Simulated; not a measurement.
# SBeO4, a composed functional: a self-consistent calculation at fixed positions

Program: an electronic-structure code (development build), plane waves with its own PAW datasets. The cell is strained, with displaced atoms. It was generated, and needn't be a real material.

## Input

Lengths are in Å, energies in eV and positions fractional. Keys for the starting density, mixing and convergence are left out.

```yaml
crystal:
  lattice:
    - [-0.102719, 4.558098, -0.009454]
    - [4.504358, -0.102719, 0.151363]
    - [2.084516, 2.234953, -3.437153]
  atoms:
    - { symbol: S, position: [0.98773, 0.97767, 0.013929] }
    - { symbol: Be, position: [0.748971, 0.264925, 0.495064] }
    - { symbol: O, position: [0.368722, 0.005226, 0.706781] }
    - { symbol: O, position: [0.010072, 0.088189, 0.286874] }
    - { symbol: O, position: [0.887605, 0.260863, 0.743031] }
    - { symbol: O, position: [0.737787, 0.62689, 0.276457] }
kpoints:
  mp_grid: { grid: [3, 3, 3], shift: [0, 0, 0] }
magnetization:
  spin_polarized: false
scf:
  occupations: { method: fermi_dirac }
hamiltonian:
  pseudopotentials: { kind: paw }
  xc:
    exchange: hjs_pbesol
    correlation: pbesol
    exx: { coeff: 0.192, omega: 0.18 }
basis:
  ecutwfc: 420
```

## Result

The hybrid ran on the mesh above. Its free energy and density were then corrected to a 5×5×5 mesh, by adding the change that a PBEsol run showed between the two meshes.

- Free energy: -3228.9628 eV per cell, -538.1605 eV per atom (its zero depends on the PAW datasets)
- Valence electrons: 32
- k-points at the start of the run: 14
- Spin: not polarised

Electrons near each atom are the smooth valence density's integral over a sphere (radii in Å: S 1.32, Be 1.31, O 0.95). The spheres may overlap, only waves up to 11 Å⁻¹ are summed, and the values aren't ionic charges.

| Atom | Electrons |
|---|---|
| S 1 | 8.51 |
| Be 2 | 5.21 |
| O 3 | 5.86 |
| O 4 | 5.87 |
| O 5 | 5.84 |
| O 6 | 6.01 |

Long-wave Fourier components of the smooth valence density, as the integral over the cell of the density times exp(-iG·r), in electrons:

| h k l | d, Å | Re | Im |
|---|---|---|---|
| 0 1 0 | 3.902 | 8.53 | -4.65 |
| 1 0 1 | 3.822 | 7.62 | -4.67 |
| 1 0 0 | 3.815 | 8.06 | 5.21 |
| 0 1 1 | 3.673 | 7.25 | 4.85 |
| 0 0 1 | 3.502 | -1.35 | -0.21 |
| 1 -1 0 | 3.273 | 3.28 | -1.20 |
| 1 1 1 | 3.129 | 3.02 | 1.49 |
| 1 -1 1 | 2.453 | 0.51 | -10.9 |
| 1 1 0 | 2.387 | 1.65 | -10.4 |
| 1 -1 -1 | 2.334 | 1.59 | 11.4 |
| 1 1 2 | 2.283 | 1.27 | 11.1 |
| 2 0 1 | 2.277 | -6.56 | -0.54 |
| 0 2 1 | 2.247 | -6.51 | -0.02 |
| 0 1 -1 | 2.131 | -4.28 | -2.04 |

This state isn't known to be the ground state.
